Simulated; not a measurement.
# O8Lu2V2, a composed functional: a self-consistent calculation at fixed positions

Program: an electronic-structure code (development build), plane waves with its own PAW datasets. The cell is strained, with displaced atoms. It was generated, and needn't be a real material.

## Input

Lengths are in Å, energies in eV and positions fractional. Keys for the starting density, mixing and convergence are left out.

```yaml
crystal:
  lattice:
    - [-3.49438491, 3.39948883, 3.00560626]
    - [3.51386867, -3.53715153, 3.18357018]
    - [3.44692579, 3.48969242, -3.16150537]
  atoms:
    - { symbol: O, position: [0.53517113, 0.3539598, 0.18887963] }
    - { symbol: O, position: [0.1003733, 0.41093543, 0.30950185] }
    - { symbol: O, position: [0.15302535, 0.34517118, 0.80767952] }
    - { symbol: O, position: [0.1032882, 0.79646667, 0.6918412] }
    - { symbol: O, position: [0.20268494, 0.89437927, 0.30624011] }
    - { symbol: O, position: [0.65462652, 0.46734112, 0.81321265] }
    - { symbol: O, position: [0.59156815, 0.90077735, 0.69062237] }
    - { symbol: O, position: [0.65129982, 0.83949034, 0.1884351] }
    - { symbol: Lu, position: [0.00728181, 0.00496566, 0.00695685] }
    - { symbol: Lu, position: [0.74735479, 0.24542468, 0.50069881] }
    - { symbol: V, position: [0.49662151, 0.49885942, 0.99813857] }
    - { symbol: V, position: [0.25136641, 0.74691001, 0.50065245] }
kpoints:
  mp_grid: { grid: [4, 4, 4], shift: [0.5, 0.0, 0.5] }
magnetization:
  spin_polarized: false
scf:
  occupations: { method: gaussian, width: 0.0286 }
  lower_state_search: "off"
hamiltonian:
  pseudopotentials: { kind: paw }
  xc: { exchange: rpw86, correlation: none }
basis:
  ecutwfc: 420
```

## Result

- Free energy: -39727.0832 eV per cell, -3310.5903 eV per atom (its zero depends on the PAW datasets)
- Energy extrapolated to zero smearing: -39727.0832 eV per cell
- Valence electrons: 124
- k-points at the start of the run: 32
- Spin: not polarised

Electrons near each atom are the smooth valence density's integral over a sphere (radii in Å: O 0.95, Lu 1.40, V 1.40). The spheres may overlap, only waves up to 11 Å⁻¹ are summed, and the values aren't ionic charges.

| Atom | Electrons |
|---|---|
| O 1 | 5.87 |
| O 2 | 5.89 |
| O 3 | 5.92 |
| O 4 | 5.86 |
| O 5 | 5.84 |
| O 6 | 5.87 |
| O 7 | 5.93 |
| O 8 | 5.87 |
| Lu 9 | 22.91 |
| Lu 10 | 22.88 |
| V 11 | 16.51 |
| V 12 | 16.49 |

Long-wave Fourier components of the smooth valence density, as its integral over the cell times exp(-iG·r), in electrons:

| h k l | d, Å | Re | Im |
|---|---|---|---|
| 1 -1 0 | 4.928 | 0.53 | 0.45 |
| 0 0 1 | 4.862 | 0.32 | -0.69 |
| 0 1 -1 | 4.706 | 6.58 | 7.23 |
| 0 1 0 | 4.637 | 7.64 | -7.54 |
| 1 0 -1 | 4.610 | 7.86 | -7.30 |
| 1 0 0 | 4.501 | 7.22 | 6.07 |
| 1 -1 -1 | 3.480 | 60.2 | 0.20 |
| 1 -1 1 | 3.442 | 59.7 | -1.78 |
| 1 1 -1 | 3.092 | -1.02 | -1.44 |
| 1 -2 1 | 2.822 | 3.35 | 2.46 |
| 1 -2 0 | 2.817 | 1.91 | -2.65 |
| 0 1 -2 | 2.791 | 3.21 | -1.84 |
| 1 0 -2 | 2.780 | 2.32 | 3.62 |
| 2 -1 -1 | 2.759 | 2.52 | 2.27 |

This state isn't known to be the ground state.
